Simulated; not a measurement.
# K4S3C4N4, a composed functional: a self-consistent calculation at fixed positions

Program: an electronic-structure code (development build), plane waves with its own PAW datasets. The cell is a crystal's, with a point defect. It was generated, and needn't be a real material.

## Input

Lengths are in Å, energies in eV and positions fractional. Keys for the starting density, mixing and convergence are left out.

```yaml
crystal:
  lattice:
    - [14.440181, -0.015027, 0.047171]
    - [-0.004594, 4.492336, -0.0331]
    - [0.019954, -0.045806, 6.072907]
  atoms:
    - { symbol: K, position: [0.389787, 0.263623, 0.927737] }
    - { symbol: K, position: [0.103957, 0.75017, 0.450724] }
    - { symbol: K, position: [0.895124, 0.240305, 0.567954] }
    - { symbol: K, position: [0.608599, 0.729434, 0.069764] }
    - { symbol: S, position: [0.185042, 0.260518, 0.104328] }
    - { symbol: S, position: [0.310863, 0.729254, 0.609483] }
    - { symbol: S, position: [0.814901, 0.763925, 0.88319] }
    - { symbol: C, position: [0.10537, 0.259305, 0.869968] }
    - { symbol: C, position: [0.380583, 0.731897, 0.387424] }
    - { symbol: C, position: [0.607094, 0.27254, 0.611331] }
    - { symbol: C, position: [0.893307, 0.735497, 0.127711] }
    - { symbol: "N", position: [0.068017, 0.230642, 0.711168] }
    - { symbol: "N", position: [0.445, 0.729392, 0.216623] }
    - { symbol: "N", position: [0.55953, 0.248333, 0.78952] }
    - { symbol: "N", position: [0.93412, 0.74955, 0.282865] }
kpoints:
  mp_grid: { grid: [2, 4, 3], shift: [0.0, 0.5, 0.5] }
magnetization:
  spin_polarized: false
scf:
  occupations: { method: gaussian, width: 0.2612 }
  lower_state_search: "off"
hamiltonian:
  pseudopotentials: { kind: paw }
  xc: { exchange: r2scan, correlation: pbe }
basis:
  ecutwfc: 500
```

## Result

- Free energy: -11436.6969 eV per cell, -762.4465 eV per atom (its zero depends on the PAW datasets)
- Energy extrapolated to zero smearing: -11436.6969 eV per cell
- Valence electrons: 90
- k-points at the start of the run: 12
- Spin: not polarised

Electrons near each atom are the smooth valence density's integral over a sphere (radii in Å: K 1.40, S 1.32, C 1.06, N 1.02). The spheres may overlap, only waves up to 11 Å⁻¹ are summed, and the values aren't ionic charges.

| Atom | Electrons |
|---|---|
| K 1 | 7.86 |
| K 2 | 7.85 |
| K 3 | 7.84 |
| K 4 | 7.84 |
| S 5 | 5.36 |
| S 6 | 5.60 |
| S 7 | 5.32 |
| C 8 | 4.83 |
| C 9 | 4.07 |
| C 10 | 4.04 |
| C 11 | 4.79 |
| N 12 | 5.51 |
| N 13 | 4.87 |
| N 14 | 5.10 |
| N 15 | 5.49 |

Long-wave Fourier components of the smooth valence density, as its integral over the cell times exp(-iG·r), in electrons:

| h k l | d, Å | Re | Im |
|---|---|---|---|
| 1 0 0 | 14.440 | 2.62 | -5.56 |
| 2 0 0 | 7.220 | 12.4 | 3.30 |
| 0 0 1 | 6.072 | 2.84 | 4.44 |
| 1 0 1 | 5.611 | -14.4 | 3.05 |
| 1 0 -1 | 5.585 | -11.3 | 4.19 |
| 3 0 0 | 4.813 | -3.86 | 2.49 |
| 2 0 1 | 4.662 | 0.96 | -4.00 |
| 2 0 -1 | 4.632 | -6.29 | 0.03 |
| 0 1 0 | 4.492 | -2.71 | 3.87 |
| 1 -1 0 | 4.292 | 6.92 | 2.12 |
| 1 1 0 | 4.287 | -1.29 | -0.19 |
| 2 -1 0 | 3.817 | 6.00 | 2.58 |
| 2 1 0 | 3.811 | -6.16 | -2.63 |
| 3 0 1 | 3.784 | -1.28 | 0.77 |

This state isn't known to be the ground state.
